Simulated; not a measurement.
# Pd4Al4, r2SCAN: a self-consistent calculation at fixed positions

Program: an electronic-structure code (development build), plane waves with its own PAW datasets. The cell is a known structure type with other elements put in, at an estimated volume. It was generated, and needn't be a real material.

## Input

Lengths are in Å, energies in eV and positions fractional. Keys for the starting density, mixing and convergence are left out.

```yaml
crystal:
  lattice:
    - [4.76779368, 0.0, 0.0]
    - [0.0, 4.76779368, 0.0]
    - [0.0, 0.0, 4.76779368]
  atoms:
    - { symbol: Pd, position: [0.15, 0.15, 0.15] }
    - { symbol: Pd, position: [0.35, 0.85, 0.65] }
    - { symbol: Pd, position: [0.65, 0.35, 0.85] }
    - { symbol: Pd, position: [0.85, 0.65, 0.35] }
    - { symbol: Al, position: [0.844, 0.844, 0.844] }
    - { symbol: Al, position: [0.656, 0.156, 0.344] }
    - { symbol: Al, position: [0.344, 0.656, 0.156] }
    - { symbol: Al, position: [0.156, 0.344, 0.656] }
kpoints:
  mp_grid: { grid: [4, 4, 4], shift: [0.5, 0.5, 0.5] }
magnetization:
  spin_polarized: false
scf:
  occupations: { method: fermi_dirac, width: 0.0743 }
  lower_state_search: "off"
hamiltonian:
  pseudopotentials: { kind: paw }
  xc: r2scan
basis:
  ecutwfc: 500
```

## Result

- Free energy: -30111.7905 eV per cell, -3763.9738 eV per atom (its zero depends on the PAW datasets)
- Energy extrapolated to zero smearing: -30111.7714 eV per cell
- Valence electrons: 84
- k-points at the start of the run: 4
- Spin: not polarised

Electrons near each atom are the smooth valence density's integral over a sphere (radii in Å: Pd 1.40, Al 1.40). The spheres may overlap, only waves up to 11 Å⁻¹ are summed, and the values aren't ionic charges.

| Atom | Electrons |
|---|---|
| Pd 1 | 17.69 |
| Pd 2 | 17.69 |
| Pd 3 | 17.69 |
| Pd 4 | 17.69 |
| Al 5 | 2.53 |
| Al 6 | 2.53 |
| Al 7 | 2.53 |
| Al 8 | 2.53 |

Long-wave Fourier components of the smooth valence density, as its integral over the cell times exp(-iG·r), in electrons:

| h k l | d, Å | Re | Im |
|---|---|---|---|
| 0 1 1 | 3.371 | 0.00 | -22.7 |
| 0 1 -1 | 3.371 | 0.00 | -22.7 |
| 1 0 1 | 3.371 | 0.00 | -22.7 |
| 1 0 -1 | 3.371 | 0.00 | 22.7 |
| 1 1 0 | 3.371 | 0.00 | -22.7 |
| 1 -1 0 | 3.371 | 0.00 | -22.7 |
| 1 1 1 | 2.753 | 9.01 | 22.2 |
| 1 1 -1 | 2.753 | 9.01 | -22.2 |
| 1 -1 1 | 2.753 | 9.01 | -22.2 |
| 1 -1 -1 | 2.753 | 9.01 | 22.2 |
| 0 0 2 | 2.384 | -11.6 | 0.00 |
| 0 2 0 | 2.384 | -11.6 | 0.00 |
| 2 0 0 | 2.384 | -11.6 | 0.00 |
| 0 1 2 | 2.132 | 0.00 | -18.2 |

This state isn't known to be the ground state.
